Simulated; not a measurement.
# Ce4As4, BLYP: a self-consistent calculation at fixed positions

Program: an electronic-structure code (development build), plane waves with its own PAW datasets. The cell is strained, with displaced atoms. It was generated, and needn't be a real material.

## Input

Lengths are in Å, energies in eV and positions fractional. Keys for the starting density, mixing and convergence are left out.

```yaml
crystal:
  lattice:
    - [-6.076863, -0.028891, 0.081294]
    - [-0.081294, -0.029437, 6.091487]
    - [3.026676, 6.066209, 2.975659]
  atoms:
    - { symbol: Ce, position: [0.996236, 0.988126, 0.037481] }
    - { symbol: Ce, position: [0.519849, 0.46091, 0.02603] }
    - { symbol: Ce, position: [0.736653, 0.745242, 0.489446] }
    - { symbol: Ce, position: [0.279065, 0.231067, 0.52126] }
    - { symbol: As, position: [0.745664, 0.248112, 0.500821] }
    - { symbol: As, position: [0.253309, 0.747853, 0.501373] }
    - { symbol: As, position: [0.002532, 0.473139, 0.996572] }
    - { symbol: As, position: [0.477548, 0.020221, 0.005104] }
kpoints:
  mp_grid: { grid: [4, 4, 3], shift: [0.0, 0.0, 0.0] }
magnetization:
  spin_polarized: false
scf:
  occupations: { method: gaussian, width: 0.1797 }
  lower_state_search: "off"
hamiltonian:
  pseudopotentials: { kind: paw }
  xc: blyp
basis:
  ecutwfc: 420
```

## Result

- Free energy: -45857.0168 eV per cell, -5732.1271 eV per atom (its zero depends on the PAW datasets)
- Energy extrapolated to zero smearing: -45856.7582 eV per cell
- Valence electrons: 108
- k-points at the start of the run: 26
- Spin: not polarised

Electrons near each atom are the smooth valence density's integral over a sphere (radii in Å: Ce 1.40, As 1.40). The spheres may overlap, only waves up to 11 Å⁻¹ are summed, and the values aren't ionic charges.

| Atom | Electrons |
|---|---|
| Ce 1 | 9.32 |
| Ce 2 | 9.32 |
| Ce 3 | 9.29 |
| Ce 4 | 9.29 |
| As 5 | 14.23 |
| As 6 | 14.25 |
| As 7 | 14.19 |
| As 8 | 14.29 |

Long-wave Fourier components of the smooth valence density, as its integral over the cell times exp(-iG·r), in electrons:

| h k l | d, Å | Re | Im |
|---|---|---|---|
| 0 0 1 | 6.066 | -0.28 | -3.02 |
| 0 1 0 | 5.463 | 1.06 | -5.35 |
| 1 0 -1 | 5.452 | 1.09 | -0.90 |
| 0 1 1 | 5.422 | 0.91 | -6.69 |
| 1 0 0 | 5.412 | -2.74 | -0.67 |
| 1 1 0 | 4.359 | 0.13 | -0.42 |
| 1 -1 -1 | 4.245 | 0.63 | -0.05 |
| 1 1 -1 | 3.563 | -22.0 | 1.78 |
| 1 1 1 | 3.518 | -21.7 | -3.09 |
| 1 -1 0 | 3.478 | -21.8 | -4.47 |
| 1 -1 -2 | 3.478 | -21.3 | 0.23 |
| 0 1 -1 | 3.384 | -1.26 | -3.35 |
| 1 0 -2 | 3.381 | -0.07 | -1.36 |
| 0 1 2 | 3.354 | -2.01 | -6.07 |

This state isn't known to be the ground state.
